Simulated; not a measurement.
# CsHgN3O6, PBE: a self-consistent calculation at fixed positions

Program: an electronic-structure code (development build), plane waves with its own PAW datasets. The cell is a slab in vacuum. It was generated, and needn't be a real material.

## Input

Lengths are in Å, energies in eV and positions fractional. Keys for the starting density, mixing and convergence are left out.

```yaml
crystal:
  lattice:
    - [5.432663, 0.0, 0.0]
    - [-0.088164, 5.443051, 0.0]
    - [0.0, 0.0, 22.06916095]
  atoms:
    - { symbol: Cs, position: [0.018014, 0.992984, 0.53234987] }
    - { symbol: Hg, position: [0.500296, 0.513915, 0.40507364] }
    - { symbol: "N", position: [0.973348, 0.493358, 0.40786087] }
    - { symbol: "N", position: [0.489092, 0.019267, 0.40596756] }
    - { symbol: "N", position: [0.530173, 0.50512, 0.53127079] }
    - { symbol: O, position: [0.008429, 0.247333, 0.40716046] }
    - { symbol: O, position: [0.98812, 0.748527, 0.40871837] }
    - { symbol: O, position: [0.512741, 0.986927, 0.59492636] }
    - { symbol: O, position: [0.509576, 0.995224, 0.47488115] }
    - { symbol: O, position: [0.246987, 0.488044, 0.52880228] }
    - { symbol: O, position: [0.762415, 0.51231, 0.53245762] }
kpoints:
  mp_grid: { grid: [4, 4, 1], shift: [0.5, 0.0, 0.0] }
magnetization:
  spin_polarized: false
scf:
  occupations: { method: fermi_dirac }
hamiltonian:
  pseudopotentials: { kind: paw }
  xc: pbe
basis:
  ecutwfc: 420
```

## Result

- Free energy: -24015.9753 eV per cell, -2183.2705 eV per atom (its zero depends on the PAW datasets)
- Energy extrapolated to zero smearing: -24015.6784 eV per cell
- Valence electrons: 80
- k-points at the start of the run: 8
- Spin: not polarised

Electrons near each atom are the smooth valence density's integral over a sphere (radii in Å: Cs 1.40, Hg 1.40, N 1.02, O 0.95). The spheres may overlap, only waves up to 11 Å⁻¹ are summed, and the values aren't ionic charges.

| Atom | Electrons |
|---|---|
| Cs 1 | 6.70 |
| Hg 2 | 18.42 |
| N 3 | 5.19 |
| N 4 | 4.39 |
| N 5 | 5.15 |
| O 6 | 5.58 |
| O 7 | 5.54 |
| O 8 | 5.22 |
| O 9 | 5.43 |
| O 10 | 5.37 |
| O 11 | 5.76 |

Long-wave Fourier components of the smooth valence density, as the integral over the cell of the density times exp(-iG·r), in electrons:

| h k l | d, Å | Re | Im |
|---|---|---|---|
| 0 0 1 | 22.069 | -70.6 | -15.6 |
| 0 0 2 | 11.035 | 46.0 | 24.2 |
| 0 0 3 | 7.356 | -15.5 | -22.1 |
| 0 0 4 | 5.517 | -10.4 | 10.3 |
| 0 1 0 | 5.443 | -14.5 | 1.84 |
| 1 0 0 | 5.432 | -15.0 | 1.31 |
| 0 1 1 | 5.285 | 12.5 | 8.28 |
| 0 1 -1 | 5.285 | 12.4 | -11.5 |
| 1 0 1 | 5.274 | 12.7 | 0.85 |
| 1 0 -1 | 5.274 | 12.7 | -3.09 |
| 0 1 2 | 4.881 | -7.36 | -14.1 |
| 0 1 -2 | 4.881 | -7.11 | 16.2 |
| 1 0 2 | 4.873 | -6.85 | -2.71 |
| 1 0 -2 | 4.873 | -6.86 | 3.92 |

This state isn't known to be the ground state.
